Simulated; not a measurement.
# Dy2, r2SCAN +U with spin-orbit coupling: a self-consistent calculation at fixed positions

Program: an electronic-structure code (development build), plane waves with its own PAW datasets. The cell is a known structure type with other elements put in, at an estimated volume. It was generated, and needn't be a real material.

## Input

Lengths are in Å, energies in eV and positions fractional. Keys for the starting density, mixing and convergence are left out.

```yaml
crystal:
  lattice:
    - [-3.736994, 3.736994, 3.736994]
    - [1.868497, -1.868497, 1.868497]
    - [1.868497, 1.868497, -1.868497]
  atoms:
    - { symbol: Dy, position: [0.0, 0.0, 0.0], spin: 5, spin_axis: [0.57735, 0.57735, -0.57735] }
    - { symbol: Dy, position: [0.5, 0.0, 0.0], spin: 5, spin_axis: [0.57735, 0.57735, -0.57735] }
kpoints:
  mp_grid: { grid: [4, 7, 7], shift: [0.5, 0.5, 0.5] }
magnetization:
  noncollinear: true
  spin_orbit: true
scf:
  occupations: { method: fermi_dirac, width: 0.0964 }
hamiltonian:
  pseudopotentials: { kind: paw_fr }
  xc: r2scan
  hubbard:
    projectors: all-electron-ortho-atomic
    sites: [{ species: Dy, l: f, u_eff: 4.81 }]
basis:
  ecutwfc: 500
```

## Result

- Free energy: -21194.5487 eV per cell, -10597.2743 eV per atom (its zero depends on the PAW datasets)
- Energy extrapolated to zero smearing: -21194.5153 eV per cell
- Valence electrons: 40
- k-points at the start of the run: 98
- Spin: spinor wavefunctions
- Total spin moment of the cell: about (6.5, 6.5, -6.5) μB

Electrons near each atom are the smooth valence density's integral over a sphere (radii in Å: Dy 1.40). The spheres may overlap, only waves up to 11 Å⁻¹ are summed, and the values aren't ionic charges. The spin moments are the program's own, under a smooth weight round each atom that overlaps its neighbours', so an atom can show some of a neighbour's spin and they needn't add up to the total.

| Atom | Electrons | Spin moment (x, y, z), μB |
|---|---|---|
| Dy 1 | 17.91 | 2.93, 2.93, -2.93 |
| Dy 2 | 17.91 | 2.93, 2.93, -2.93 |

Eigenvalues of the Hubbard occupation matrices (spin and orbital together):

- Dy 1 4f: 0.00 0.00 0.00 0.00 0.00 0.99 0.99 1.00 1.00 1.00 1.00 1.00 1.00 1.00
- Dy 2 4f: 0.00 0.00 0.00 0.00 0.00 0.99 0.99 1.00 1.00 1.00 1.00 1.00 1.00 1.00

Long-wave Fourier components of the smooth valence density, as its integral over the cell times exp(-iG·r), in electrons:

| h k l | d, Å | Re | Im |
|---|---|---|---|
| 0 0 1 | 2.643 | 22.5 | 0.00 |
| 0 1 0 | 2.643 | 22.5 | 0.00 |
| 0 1 -1 | 2.643 | 22.5 | 0.00 |
| 2 0 0 | 2.643 | 22.5 | 0.00 |
| 2 0 -1 | 2.643 | 22.5 | 0.00 |
| 2 -1 0 | 2.643 | 22.5 | 0.00 |
| 2 1 -1 | 1.869 | 15.7 | 0.00 |
| 2 -1 1 | 1.869 | 15.7 | 0.00 |
| 2 -1 -1 | 1.869 | 15.7 | 0.00 |
| 0 1 1 | 1.526 | 11.1 | 0.00 |
| 0 1 -2 | 1.526 | 11.1 | 0.00 |
| 0 2 -1 | 1.526 | 11.1 | 0.00 |
| 2 0 1 | 1.526 | 11.0 | 0.00 |
| 2 0 -2 | 1.526 | 11.1 | 0.00 |

This state isn't known to be the ground state. An open f shell has many self-consistent states, and a run often ends in a higher one.
